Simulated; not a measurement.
# Li4Cu2O4, r2SCAN: a self-consistent calculation at fixed positions

Program: an electronic-structure code (development build), plane waves with its own PAW datasets. The cell is a slab in vacuum. It was generated, and needn't be a real material.

## Input

Lengths are in Å, energies in eV and positions fractional. Keys for the starting density, mixing and convergence are left out.

```yaml
crystal:
  lattice:
    - [3.599499, 0.0, 0.0]
    - [-1.909626, -6.451257, 0.0]
    - [0.0, 0.0, 19.9161938]
  atoms:
    - { symbol: Li, position: [0.116174, 0.245986, 0.46842018] }
    - { symbol: Li, position: [0.965991, 0.918891, 0.57321163] }
    - { symbol: Li, position: [0.779691, 0.496471, 0.42678838] }
    - { symbol: Li, position: [0.590711, 0.16298, 0.53701706] }
    - { symbol: Cu, position: [0.442338, 0.854763, 0.45990265] }
    - { symbol: Cu, position: [0.260514, 0.52161, 0.56246252] }
    - { symbol: O, position: [0.571183, 0.173118, 0.45611345] }
    - { symbol: O, position: [0.40934, 0.856759, 0.55535293] }
    - { symbol: O, position: [0.263417, 0.543636, 0.4525917] }
    - { symbol: O, position: [0.102591, 0.255144, 0.5565124] }
kpoints:
  mp_grid: { grid: [5, 3, 1], shift: [0.0, 0.5, 0.0] }
magnetization:
  spin_polarized: false
scf:
  occupations: { method: gaussian, width: 0.1769 }
  lower_state_search: "off"
hamiltonian:
  pseudopotentials: { kind: paw }
  xc: r2scan
efield:
  axis: 3
  dipole_correction: true
basis:
  ecutwfc: 500
```

## Result

- Free energy: -16357.6558 eV per cell, -1635.7656 eV per atom (its zero depends on the PAW datasets)
- Energy extrapolated to zero smearing: -16357.5879 eV per cell
- Valence electrons: 74
- k-points at the start of the run: 8
- Spin: not polarised

Electrons near each atom are the smooth valence density's integral over a sphere (radii in Å: Li 1.40, Cu 1.40, O 0.95). The spheres may overlap, only waves up to 11 Å⁻¹ are summed, and the values aren't ionic charges.

| Atom | Electrons |
|---|---|
| Li 1 | 4.61 |
| Li 2 | 3.46 |
| Li 3 | 3.50 |
| Li 4 | 5.00 |
| Cu 5 | 18.60 |
| Cu 6 | 18.82 |
| O 7 | 5.67 |
| O 8 | 5.65 |
| O 9 | 5.62 |
| O 10 | 5.75 |

Long-wave Fourier components of the smooth valence density, as its integral over the cell times exp(-iG·r), in electrons:

| h k l | d, Å | Re | Im |
|---|---|---|---|
| 0 0 1 | 19.916 | -69.4 | 3.35 |
| 0 0 2 | 9.958 | 56.7 | -5.52 |
| 0 0 3 | 6.639 | -38.2 | 5.70 |
| 0 1 0 | 6.451 | -5.03 | 7.72 |
| 0 1 1 | 6.137 | 5.62 | -12.3 |
| 0 1 -1 | 6.137 | 2.58 | -2.33 |
| 0 1 2 | 5.414 | -4.55 | 15.4 |
| 0 1 -2 | 5.414 | 1.47 | -3.12 |
| 0 0 4 | 4.979 | 17.3 | -3.62 |
| 0 1 3 | 4.627 | 2.40 | -16.7 |
| 0 1 -3 | 4.627 | -6.45 | 7.93 |
| 0 0 5 | 3.983 | 2.54 | -0.40 |
| 0 1 4 | 3.942 | 0.05 | 16.1 |
| 0 1 -4 | 3.942 | 11.4 | -11.5 |

This state isn't known to be the ground state.
